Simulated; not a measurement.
# IrCrS2, a composed functional: a self-consistent calculation at fixed positions

Program: an electronic-structure code (development build), plane waves with its own PAW datasets. The cell is a known structure type with other elements put in, at an estimated volume. It was generated, and needn't be a real material.

## Input

Lengths are in Å, energies in eV and positions fractional. Keys for the starting density, mixing and convergence are left out.

```yaml
crystal:
  lattice:
    - [3.510652, 0.0, 0.0]
    - [-1.755326, 3.040316, 0.0]
    - [0.0, -2.026874, 6.285057]
  atoms:
    - { symbol: Ir, position: [0.1481, 0.2962, 0.4443], spin: 1.0 }
    - { symbol: Cr, position: [0.0, 0.0, 0.0], spin: -3.0 }
    - { symbol: S, position: [0.2657, 0.5314, 0.7971] }
    - { symbol: S, position: [0.7425, 0.485, 0.2275] }
kpoints:
  mp_grid: { grid: [4, 4, 2], shift: [0, 0, 0] }
magnetization:
  spin_polarized: true
scf:
  occupations: { method: fermi_dirac, width: 0.046 }
hamiltonian:
  pseudopotentials: { kind: paw }
  xc: { preset: r2scan0, exx: 0.094 }
basis:
  ecutwfc: 500
```

## Result

The hybrid ran on the mesh above. Its free energy and density were then corrected to a 6×6×3 mesh, by adding the change that an r2SCAN run showed between the two meshes.

- Free energy: -17141.7282 eV per cell, -4285.4321 eV per atom (its zero depends on the PAW datasets)
- Valence electrons: 43
- k-points at the start of the run: 14
- Spin: collinear
- Total spin moment of the cell: about -2.4 μB

Electrons near each atom are the smooth valence density's integral over a sphere (radii in Å: Ir 1.40, Cr 1.40, S 1.32). The spheres may overlap, only waves up to 11 Å⁻¹ are summed, and the values aren't ionic charges. The spin moments are the program's own, from other spheres that don't overlap.

| Atom | Electrons | Spin moment, μB |
|---|---|---|
| Ir 1 | 16.04 | 0.21 |
| Cr 2 | 13.42 | -2.86 |
| S 3 | 5.67 | 0.09 |
| S 4 | 5.62 | 0.07 |

Long-wave Fourier components of the smooth valence density, as its integral over the cell times exp(-iG·r), in electrons:

| h k l | d, Å | Re | Im |
|---|---|---|---|
| 0 0 1 | 6.285 | 0.66 | -5.20 |
| 0 0 2 | 3.143 | 12.6 | 7.52 |
| 0 1 -1 | 3.002 | 14.9 | 7.99 |
| 1 0 0 | 3.002 | 14.9 | -8.00 |
| 1 -1 0 | 3.002 | 14.9 | 8.00 |
| 1 0 -1 | 2.894 | 1.62 | 8.94 |
| 1 -1 1 | 2.894 | 1.62 | -8.94 |
| 0 1 0 | 2.894 | 1.62 | -8.93 |
| 0 1 -2 | 2.555 | 4.88 | -4.18 |
| 1 0 1 | 2.555 | 4.88 | 4.19 |
| 1 -1 -1 | 2.555 | 4.88 | -4.19 |
| 0 1 1 | 2.367 | 6.21 | 7.59 |
| 1 0 -2 | 2.367 | 6.21 | -7.59 |
| 1 -1 2 | 2.367 | 6.21 | 7.59 |

This state isn't known to be the ground state. A hybrid can settle in a wrong state on a partly filled d or f shell, so these values are doubtful.
